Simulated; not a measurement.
# La, PBE0: a self-consistent calculation at fixed positions

Program: an electronic-structure code (development build), plane waves with its own PAW datasets. The cell is a known structure type with other elements put in, at an estimated volume. It was generated, and needn't be a real material.

## Input

Lengths are in Å, energies in eV and positions fractional. Keys for the starting density, mixing and convergence are left out.

```yaml
crystal:
  lattice:
    - [-2.041717, 2.041717, 2.041717]
    - [2.041717, -2.041717, 2.041717]
    - [2.041717, 2.041717, -2.041717]
  atoms:
    - { symbol: La, position: [0.0, 0.0, 0.0] }
kpoints:
  mp_grid: { grid: [4, 4, 4], shift: [0, 0, 0] }
magnetization:
  spin_polarized: false
scf:
  occupations: { method: gaussian, width: 0.0829 }
hamiltonian:
  pseudopotentials: { kind: paw }
  xc: pbe0
basis:
  ecutwfc: 420
```

## Result

The hybrid ran on the mesh above. Its free energy and density were then corrected to a 6×6×6 mesh, by adding the change that a PBE run showed between the two meshes.

- Free energy: -6253.1245 eV per cell, -6253.1245 eV per atom (its zero depends on the PAW datasets)
- Valence electrons: 11
- k-points at the start of the run: 8
- Spin: not polarised

Electrons near each atom are the smooth valence density's integral over a sphere (radii in Å: La 1.40). The spheres may overlap, only waves up to 11 Å⁻¹ are summed, and the values aren't ionic charges.

| Atom | Electrons |
|---|---|
| La 1 | 8.28 |

Long-wave Fourier components of the smooth valence density, as its integral over the cell times exp(-iG·r), in electrons:

| h k l | d, Å | Re | Im |
|---|---|---|---|
| 0 0 1 | 2.887 | 3.64 | 0.00 |
| 0 1 0 | 2.887 | 3.64 | 0.00 |
| 0 1 -1 | 2.887 | 3.64 | 0.00 |
| 1 0 0 | 2.887 | 3.64 | 0.00 |
| 1 0 -1 | 2.887 | 3.64 | 0.00 |
| 1 -1 0 | 2.887 | 3.64 | 0.00 |
| 1 1 -1 | 2.042 | 1.57 | 0.00 |
| 1 -1 1 | 2.042 | 1.57 | 0.00 |
| 1 -1 -1 | 2.042 | 1.57 | 0.00 |
| 2 -1 -1 | 1.667 | 0.47 | 0.00 |
| 0 1 1 | 1.667 | 0.47 | 0.00 |
| 0 1 -2 | 1.667 | 0.47 | 0.00 |
| 1 0 1 | 1.667 | 0.47 | 0.00 |
| 1 0 -2 | 1.667 | 0.47 | 0.00 |

A later search on this cell and these settings reached a state 45 meV per atom lower, so the state above isn't the ground state.
